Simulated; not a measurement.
# Ta2Se4Li4Pd2Tl2, r2SCAN: a self-consistent calculation at fixed positions

Program: an electronic-structure code (development build), plane waves with its own PAW datasets. The cell is a stack of two films. It was generated, and needn't be a real material.

## Input

Lengths are in Å, energies in eV and positions fractional. Keys for the starting density, mixing and convergence are left out.

```yaml
crystal:
  lattice:
    - [3.971705, -0.020129, -0.006286]
    - [1.997713, -3.49664, -0.009004]
    - [-0.043525, 0.046886, 27.465479]
  atoms:
    - { symbol: Ta, position: [0.641821, 0.828219, 0.153208] }
    - { symbol: Ta, position: [0.157614, 0.324752, 0.481853] }
    - { symbol: Se, position: [0.063932, 0.055469, 0.215299] }
    - { symbol: Se, position: [0.459041, 0.705713, 0.548111] }
    - { symbol: Se, position: [0.972711, 0.180471, 0.086769] }
    - { symbol: Se, position: [0.517549, 0.584435, 0.420278] }
    - { symbol: Li, position: [0.24624, 0.184254, 0.764213] }
    - { symbol: Li, position: [0.666386, 0.473498, 0.937684] }
    - { symbol: Pd, position: [0.728591, 0.510011, 0.666265] }
    - { symbol: Pd, position: [0.984413, 0.813896, 0.838758] }
    - { symbol: Li, position: [0.683403, 0.401914, 0.802974] }
    - { symbol: Li, position: [0.98958, 0.790964, 0.975424] }
    - { symbol: Tl, position: [0.012908, 0.760164, 0.711731] }
    - { symbol: Tl, position: [0.340606, 0.080313, 0.890199] }
kpoints:
  mp_grid: { grid: [5, 5, 1], shift: [0.5, 0.5, 0.0] }
magnetization:
  spin_polarized: false
scf:
  occupations: { method: methfessel_paxton, width: 0.1447 }
  lower_state_search: "off"
hamiltonian:
  pseudopotentials: { kind: paw }
  xc: r2scan
basis:
  ecutwfc: 500
```

## Result

- Free energy: -79509.7595 eV per cell, -5679.2685 eV per atom (its zero depends on the PAW datasets)
- Energy extrapolated to zero smearing: -79509.7586 eV per cell
- Valence electrons: 164
- k-points at the start of the run: 13
- Spin: not polarised

Electrons near each atom are the smooth valence density's integral over a sphere (radii in Å: Ta 1.40, Se 1.40, Li 1.40, Pd 1.40, Tl 1.40). The spheres may overlap, only waves up to 11 Å⁻¹ are summed, and the values aren't ionic charges.

| Atom | Electrons |
|---|---|
| Ta 1 | 10.62 |
| Ta 2 | 10.61 |
| Se 3 | 14.90 |
| Se 4 | 14.84 |
| Se 5 | 14.86 |
| Se 6 | 14.89 |
| Li 7 | 2.79 |
| Li 8 | 2.80 |
| Pd 9 | 17.39 |
| Pd 10 | 17.39 |
| Li 11 | 2.97 |
| Li 12 | 2.40 |
| Tl 13 | 11.64 |
| Tl 14 | 11.47 |

Long-wave Fourier components of the smooth valence density, as its integral over the cell times exp(-iG·r), in electrons:

| h k l | d, Å | Re | Im |
|---|---|---|---|
| 0 0 1 | 27.465 | -3.28 | 20.0 |
| 0 0 2 | 13.733 | -3.38 | -12.8 |
| 0 0 3 | 9.155 | -40.6 | -10.2 |
| 0 0 4 | 6.866 | -15.9 | 26.0 |
| 0 0 5 | 5.493 | -15.4 | -23.8 |
| 0 0 6 | 4.577 | 3.49 | -25.9 |
| 0 0 7 | 3.924 | 5.89 | 30.7 |
| 0 1 0 | 3.486 | 0.34 | 18.0 |
| 1 1 0 | 3.464 | 16.7 | -35.2 |
| 0 1 -1 | 3.460 | 55.6 | 1.44 |
| 0 1 1 | 3.457 | 18.0 | -29.1 |
| 1 0 0 | 3.439 | 13.7 | 3.52 |
| 1 1 -1 | 3.438 | 11.5 | 20.8 |
| 1 1 1 | 3.435 | -22.3 | 7.31 |

This state isn't known to be the ground state.
